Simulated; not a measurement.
# Sr2Cd2Ca9S9, r2SCAN: a self-consistent calculation at fixed positions

Program: an electronic-structure code (development build), plane waves with its own PAW datasets. The cell is a stack of two films. It was generated, and needn't be a real material.

## Input

Lengths are in Å, energies in eV and positions fractional. Keys for the starting density, mixing and convergence are left out.

```yaml
crystal:
  lattice:
    - [3.882158, 0.087905, 0.07274]
    - [0.087905, 3.880482, -0.103418]
    - [0.627375, -0.891971, 32.594036]
  atoms:
    - { symbol: Sr, position: [0.187842, 0.266768, 0.027639] }
    - { symbol: Sr, position: [0.238695, 0.249381, 0.144313] }
    - { symbol: Cd, position: [0.692707, 0.74436, 0.090199] }
    - { symbol: Cd, position: [0.688388, 0.778187, 0.202833] }
    - { symbol: Ca, position: [0.551626, 0.589553, 0.275759] }
    - { symbol: Ca, position: [0.100698, 0.054202, 0.363416] }
    - { symbol: Ca, position: [0.531904, 0.553314, 0.451234] }
    - { symbol: Ca, position: [0.01803, 0.003814, 0.531025] }
    - { symbol: Ca, position: [0.523066, 0.493739, 0.617315] }
    - { symbol: Ca, position: [0.992501, 0.014325, 0.697674] }
    - { symbol: Ca, position: [0.57022, 0.527773, 0.774132] }
    - { symbol: Ca, position: [0.036042, 0.048548, 0.85869] }
    - { symbol: Ca, position: [0.543661, 0.526621, 0.941462] }
    - { symbol: S, position: [0.078222, 0.03285, 0.279714] }
    - { symbol: S, position: [0.527933, 0.493777, 0.366759] }
    - { symbol: S, position: [0.05559, 0.040335, 0.450531] }
    - { symbol: S, position: [0.538858, 0.518745, 0.529414] }
    - { symbol: S, position: [0.013219, 0.045246, 0.616526] }
    - { symbol: S, position: [0.555888, 0.549466, 0.693279] }
    - { symbol: S, position: [0.005921, 0.015389, 0.776335] }
    - { symbol: S, position: [0.542077, 0.54157, 0.861575] }
    - { symbol: S, position: [0.046919, 0.102228, 0.945138] }
kpoints:
  mp_grid: { grid: [5, 5, 1], shift: [0.0, 0.0, 0.5] }
magnetization:
  spin_polarized: false
scf:
  occupations: { method: fermi_dirac }
  lower_state_search: "off"
hamiltonian:
  pseudopotentials: { kind: paw }
  xc: r2scan
basis:
  ecutwfc: 500
```

## Result

- Free energy: -48233.1459 eV per cell, -2192.4157 eV per atom (its zero depends on the PAW datasets)
- Energy extrapolated to zero smearing: -48233.0901 eV per cell
- Valence electrons: 204
- k-points at the start of the run: 13
- Spin: not polarised

Electrons near each atom are the smooth valence density's integral over a sphere (radii in Å: Sr 1.40, Cd 1.40, Ca 1.40, S 1.32). The spheres may overlap, only waves up to 11 Å⁻¹ are summed, and the values aren't ionic charges.

| Atom | Electrons |
|---|---|
| Sr 1 | 8.08 |
| Sr 2 | 8.09 |
| Cd 3 | 18.82 |
| Cd 4 | 18.79 |
| Ca 5 | 8.64 |
| Ca 6 | 8.63 |
| Ca 7 | 8.63 |
| Ca 8 | 8.60 |
| Ca 9 | 8.66 |
| Ca 10 | 8.70 |
| Ca 11 | 8.63 |
| Ca 12 | 8.58 |
| Ca 13 | 8.65 |
| S 14 | 5.47 |
| S 15 | 5.52 |
| S 16 | 5.52 |
| S 17 | 5.53 |
| S 18 | 5.54 |
| S 19 | 5.60 |
| S 20 | 5.57 |
| S 21 | 5.52 |
| S 22 | 5.52 |

Long-wave Fourier components of the smooth valence density, as its integral over the cell times exp(-iG·r), in electrons:

| h k l | d, Å | Re | Im |
|---|---|---|---|
| 0 0 1 | 32.540 | 4.92 | -9.49 |
| 0 0 2 | 16.270 | -7.33 | -12.6 |
| 0 0 3 | 10.847 | -10.9 | -3.30 |
| 0 0 4 | 8.135 | -4.51 | 3.86 |
| 0 0 5 | 6.508 | -7.32 | -3.36 |
| 0 0 6 | 5.423 | -10.3 | -2.75 |
| 0 0 7 | 4.649 | -18.4 | 5.04 |
| 0 0 8 | 4.067 | -5.05 | 15.1 |
| 1 0 0 | 3.877 | -12.1 | 20.1 |
| 0 1 0 | 3.873 | -1.31 | 18.8 |
| 0 1 -1 | 3.871 | -22.0 | 8.91 |
| 1 0 1 | 3.868 | 4.64 | 20.3 |
| 1 0 -1 | 3.832 | -13.7 | -1.82 |
| 0 1 1 | 3.821 | 16.6 | 5.07 |

This state isn't known to be the ground state.
